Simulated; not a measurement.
# Mo2Ni6, PBEsol with spin-orbit coupling: a self-consistent calculation at fixed positions

Program: an electronic-structure code (development build), plane waves with its own PAW datasets. The cell is a known structure type with other elements put in, at an estimated volume. It was generated, and needn't be a real material.

## Input

Lengths are in Å, energies in eV and positions fractional. Keys for the starting density, mixing and convergence are left out.

```yaml
crystal:
  lattice:
    - [5.149649, 0.0, 0.0]
    - [-2.574825, 4.45973, 0.0]
    - [0.0, 0.0, 4.132683]
  atoms:
    - { symbol: Mo, position: [0.3333, 0.6667, 0.25] }
    - { symbol: Mo, position: [0.6666, 0.3333, 0.75] }
    - { symbol: Ni, position: [0.8373, 0.6746, 0.25] }
    - { symbol: Ni, position: [0.1627, 0.8373, 0.75] }
    - { symbol: Ni, position: [0.3254, 0.1627, 0.25] }
    - { symbol: Ni, position: [0.1627, 0.3254, 0.75] }
    - { symbol: Ni, position: [0.8373, 0.1627, 0.25] }
    - { symbol: Ni, position: [0.6746, 0.8373, 0.75] }
kpoints:
  mp_grid: { grid: [4, 4, 4], shift: [0.0, 0.0, 0.0] }
magnetization:
  noncollinear: true
  spin_orbit: true
scf:
  occupations: { method: fermi_dirac, width: 0.0475 }
hamiltonian:
  pseudopotentials: { kind: paw_fr }
  xc: pbesol
basis:
  ecutwfc: 420
```

## Result

- Free energy: -44629.2050 eV per cell, -5578.6506 eV per atom (its zero depends on the PAW datasets)
- Energy extrapolated to zero smearing: -44629.1663 eV per cell
- Valence electrons: 136
- k-points at the start of the run: 21
- Spin: spinor wavefunctions, with every site's spin moment under 0.01 μB

Electrons near each atom are the smooth valence density's integral over a sphere (radii in Å: Mo 1.40, Ni 1.38). The spheres may overlap, only waves up to 11 Å⁻¹ are summed, and the values aren't ionic charges.

| Atom | Electrons |
|---|---|
| Mo 1 | 12.84 |
| Mo 2 | 12.84 |
| Ni 3 | 18.04 |
| Ni 4 | 18.04 |
| Ni 5 | 18.04 |
| Ni 6 | 18.04 |
| Ni 7 | 18.04 |
| Ni 8 | 18.04 |

Long-wave Fourier components of the smooth valence density, as the integral over the cell of the density times exp(-iG·r), in electrons:

| h k l | d, Å | Re | Im |
|---|---|---|---|
| 0 1 0 | 4.460 | 7.95 | 0.00 |
| 1 0 0 | 4.460 | 7.94 | 0.00 |
| 1 -1 0 | 4.460 | 7.94 | 0.00 |
| 0 1 1 | 3.031 | -8.93 | 0.00 |
| 0 1 -1 | 3.031 | 8.93 | 0.00 |
| 1 0 1 | 3.031 | 8.93 | 0.00 |
| 1 0 -1 | 3.031 | -8.93 | 0.00 |
| 1 -1 1 | 3.031 | -8.93 | 0.00 |
| 1 -1 -1 | 3.031 | 8.93 | 0.00 |
| 1 -2 0 | 2.575 | -12.1 | 0.00 |
| 1 1 0 | 2.575 | -12.1 | 0.00 |
| 2 -1 0 | 2.575 | -12.1 | 0.01 |
| 0 2 0 | 2.230 | -39.2 | 0.00 |
| 2 0 0 | 2.230 | -39.2 | 0.00 |

This state isn't known to be the ground state.
